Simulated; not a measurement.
# NiCd3NMn2As2H, a composed functional +U: a self-consistent calculation at fixed positions

Program: an electronic-structure code (development build), plane waves with its own PAW datasets. The cell is a stack of two films. It was generated, and needn't be a real material.

## Input

Lengths are in Å, energies in eV and positions fractional. Keys for the starting density, mixing and convergence are left out.

```yaml
crystal:
  lattice:
    - [6.493312, 0.052126, -0.007887]
    - [-0.034691, -4.311608, -0.002718]
    - [-0.009157, 0.004742, 7.559263]
  atoms:
    - { symbol: Ni, position: [0.999092, 0.785107, 0.343398], spin: 2.0 }
    - { symbol: Cd, position: [0.746838, 0.287336, 0.112759], spin: 0.0 }
    - { symbol: Cd, position: [0.491553, 0.796926, 0.347831], spin: 0.0 }
    - { symbol: Cd, position: [0.245902, 0.289623, 0.115951], spin: 0.0 }
    - { symbol: "N", position: [0.495935, 0.280381, 0.346515], spin: 0.0 }
    - { symbol: Mn, position: [0.506977, 0.21741, 0.563387], spin: 4.5 }
    - { symbol: Mn, position: [0.759463, 0.715653, 0.712579], spin: 4.5 }
    - { symbol: As, position: [0.902153, 0.218569, 0.56938], spin: 0.0 }
    - { symbol: As, position: [0.372817, 0.716136, 0.714161], spin: 0.0 }
    - { symbol: H, position: [0.135902, 0.219408, 0.852754], spin: 0.0 }
kpoints:
  mp_grid: { grid: [3, 4, 3], shift: [0.5, 0.0, 0.0] }
magnetization:
  spin_polarized: true
scf:
  occupations: { method: methfessel_paxton, width: 0.0275 }
hamiltonian:
  pseudopotentials: { kind: paw }
  xc: { exchange: r2scan, correlation: pbesol }
  hubbard:
    projectors: all-electron-ortho-atomic
    sites:
      - { species: Mn, l: d, u_eff: 1.26 }
      - { species: Ni, l: d, u_eff: 6.97 }
basis:
  ecutwfc: 500
```

## Result

- Free energy: -48630.9825 eV per cell, -4863.0983 eV per atom (its zero depends on the PAW datasets)
- Energy extrapolated to zero smearing: -48630.9826 eV per cell
- Valence electrons: 144
- k-points at the start of the run: 19
- Spin: collinear
- Total spin moment of the cell: about 8.2 μB

Electrons near each atom are the smooth valence density's integral over a sphere (radii in Å: Ni 1.38, Cd 1.40, N 1.02, Mn 1.40, As 1.40, H 0.66). The spheres may overlap, only waves up to 11 Å⁻¹ are summed, and the values aren't ionic charges. The spin moments are the program's own, from other spheres that don't overlap.

| Atom | Electrons | Spin moment, μB |
|---|---|---|
| Ni 1 | 17.06 | 0.99 |
| Cd 2 | 18.60 | -0.02 |
| Cd 3 | 18.93 | 0.00 |
| Cd 4 | 18.59 | -0.01 |
| N 5 | 5.09 | -0.19 |
| Mn 6 | 15.16 | 2.76 |
| Mn 7 | 13.93 | 4.27 |
| As 8 | 14.07 | -0.23 |
| As 9 | 14.04 | -0.21 |
| H 10 | 0.52 | -0.11 |

Long-wave Fourier components of the smooth valence density, as its integral over the cell times exp(-iG·r), in electrons:

| h k l | d, Å | Re | Im |
|---|---|---|---|
| 0 0 1 | 7.559 | -26.2 | -18.5 |
| 1 0 0 | 6.493 | -16.3 | 10.5 |
| 1 0 -1 | 4.931 | 15.2 | -3.66 |
| 1 0 1 | 4.919 | 0.77 | -11.9 |
| 0 1 0 | 4.311 | -0.59 | -5.95 |
| 0 0 2 | 3.780 | -13.5 | -25.0 |
| 0 1 -1 | 3.747 | -1.69 | -17.9 |
| 0 1 1 | 3.743 | -23.2 | -25.1 |
| 1 -1 0 | 3.618 | -3.12 | 2.21 |
| 1 1 0 | 3.565 | 4.47 | -1.04 |
| 1 0 -2 | 3.270 | -3.34 | 1.86 |
| 1 -1 -1 | 3.264 | 15.5 | -0.57 |
| 1 -1 1 | 3.263 | -3.56 | 4.47 |
| 1 0 2 | 3.263 | 12.5 | 3.13 |

This state isn't known to be the ground state.
